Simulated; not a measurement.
# HgCoO3, HSE06: a self-consistent calculation at fixed positions

Program: an electronic-structure code (development build), plane waves with its own PAW datasets. The cell is a known structure type with other elements put in, at an estimated volume. It was generated, and needn't be a real material.

## Input

Lengths are in Å, energies in eV and positions fractional. Keys for the starting density, mixing and convergence are left out.

```yaml
crystal:
  lattice:
    - [3.74760004, 0.0, 0.0]
    - [0.0, 3.74760004, 0.0]
    - [0.0, 0.0, 3.97451182]
  atoms:
    - { symbol: Hg, position: [0.0, 0.0, 0.0], spin: 0.0 }
    - { symbol: Co, position: [0.5, 0.5, 0.5368], spin: 3.0 }
    - { symbol: O, position: [0.5, 0.5, 0.11], spin: 0.0 }
    - { symbol: O, position: [0.5, 0.0, 0.609], spin: 0.0 }
    - { symbol: O, position: [0.0, 0.5, 0.609], spin: 0.0 }
kpoints:
  mp_grid: { grid: [5, 5, 5], shift: [0, 0, 0] }
magnetization:
  spin_polarized: true
scf:
  occupations: { method: fermi_dirac }
hamiltonian:
  pseudopotentials: { kind: paw }
  xc: hse06
basis:
  ecutwfc: 420
```

## Result

- Free energy: -20636.0484 eV per cell, -4127.2097 eV per atom (its zero depends on the PAW datasets)
- Energy extrapolated to zero smearing: -20636.0377 eV per cell
- Valence electrons: 55
- k-points at the start of the run: 18
- Spin: collinear
- Total spin moment of the cell: about 3.0 μB

Electrons near each atom are the smooth valence density's integral over a sphere (radii in Å: Hg 1.40, Co 1.39, O 0.95). The spheres may overlap, only waves up to 11 Å⁻¹ are summed, and the values aren't ionic charges. The spin moments are the program's own, from other spheres that don't overlap.

| Atom | Electrons | Spin moment, μB |
|---|---|---|
| Hg 1 | 18.27 | 0.01 |
| Co 2 | 17.90 | 2.37 |
| O 3 | 5.66 | 0.35 |
| O 4 | 5.67 | -0.04 |
| O 5 | 5.67 | -0.04 |

Long-wave Fourier components of the smooth valence density, as its integral over the cell times exp(-iG·r), in electrons:

| h k l | d, Å | Re | Im |
|---|---|---|---|
| 0 0 1 | 3.974 | -2.52 | 6.39 |
| 0 1 0 | 3.748 | -3.95 | 0.00 |
| 1 0 0 | 3.748 | -3.95 | 0.00 |
| 0 1 1 | 2.727 | 19.6 | 0.07 |
| 0 1 -1 | 2.727 | 19.6 | -0.07 |
| 1 0 1 | 2.727 | 19.6 | 0.07 |
| 1 0 -1 | 2.727 | 19.6 | -0.07 |
| 1 1 0 | 2.650 | 18.5 | 0.00 |
| 1 -1 0 | 2.650 | 18.5 | 0.00 |
| 1 1 1 | 2.205 | 7.01 | -4.18 |
| 1 1 -1 | 2.205 | 7.01 | 4.18 |
| 1 -1 1 | 2.205 | 7.01 | -4.18 |
| 1 -1 -1 | 2.205 | 7.01 | 4.18 |
| 0 0 2 | 1.987 | 18.1 | -13.0 |

This state isn't known to be the ground state. A hybrid can settle in a wrong state on a partly filled d or f shell, so these values are doubtful.
